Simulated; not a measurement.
# Pd3SmB, PBE: a self-consistent calculation at fixed positions

Program: an electronic-structure code (development build), plane waves with its own PAW datasets. The cell is a known structure type with other elements put in, at an estimated volume. It was generated, and needn't be a real material.

## Input

Lengths are in Å, energies in eV and positions fractional. Keys for the starting density, mixing and convergence are left out.

```yaml
crystal:
  lattice:
    - [4.24151378, 0.0, 0.0]
    - [0.0, 4.24151378, 0.0]
    - [0.0, 0.0, 4.24151378]
  atoms:
    - { symbol: Pd, position: [0.0, 0.5, 0.5], spin: 1.16 }
    - { symbol: Pd, position: [0.5, 0.0, 0.5], spin: -1.16 }
    - { symbol: Pd, position: [0.5, 0.5, 0.0], spin: 0.24 }
    - { symbol: Sm, position: [0.0, 0.0, 0.0], spin: -4.0 }
    - { symbol: B, position: [0.5, 0.5, 0.5], spin: 0.6 }
kpoints:
  mp_grid: { grid: [4, 4, 4], shift: [0.0, 0.0, 0.0] }
magnetization:
  spin_polarized: true
scf:
  occupations: { method: fermi_dirac }
  lower_state_search: "off"
hamiltonian:
  pseudopotentials: { kind: paw }
  xc: pbe
basis:
  ecutwfc: 420
```

## Result

- Free energy: -29321.3962 eV per cell, -5864.2792 eV per atom (its zero depends on the PAW datasets)
- Valence electrons: 73
- Spin: collinear
- Total spin moment of the cell: about -5.7 μB

Electrons near each atom are the smooth valence density's integral over a sphere (radii in Å: Pd 1.40, Sm 1.40, B 1.15). The spheres may overlap, only waves up to 11 Å⁻¹ are summed, and the values aren't ionic charges. The spin moments are the program's own, from other spheres that don't overlap.

| Atom | Electrons | Spin moment, μB |
|---|---|---|
| Pd 1 | 17.55 | 0.01 |
| Pd 2 | 17.55 | 0.01 |
| Pd 3 | 17.55 | 0.01 |
| Sm 4 | 13.86 | -5.49 |
| B 5 | 3.22 | 0.01 |

Long-wave Fourier components of the smooth valence density, as its integral over the cell times exp(-iG·r), in electrons:

| h k l | d, Å | Re | Im |
|---|---|---|---|
| 0 0 1 | 4.242 | -4.94 | 0.00 |
| 0 1 0 | 4.242 | -4.94 | 0.00 |
| 1 0 0 | 4.242 | -4.94 | 0.00 |
| 0 1 1 | 2.999 | -1.59 | 0.00 |
| 0 1 -1 | 2.999 | -1.59 | 0.00 |
| 1 0 1 | 2.999 | -1.59 | 0.00 |
| 1 0 -1 | 2.999 | -1.59 | 0.00 |
| 1 1 0 | 2.999 | -1.59 | 0.00 |
| 1 -1 0 | 2.999 | -1.59 | 0.00 |
| 1 1 1 | 2.449 | 34.9 | 0.00 |
| 1 1 -1 | 2.449 | 34.9 | 0.00 |
| 1 -1 1 | 2.449 | 34.9 | 0.00 |
| 1 -1 -1 | 2.449 | 34.9 | 0.00 |
| 0 0 2 | 2.121 | 30.3 | 0.00 |

This state isn't known to be the ground state. An open f shell has many self-consistent states, and a run often ends in a higher one.
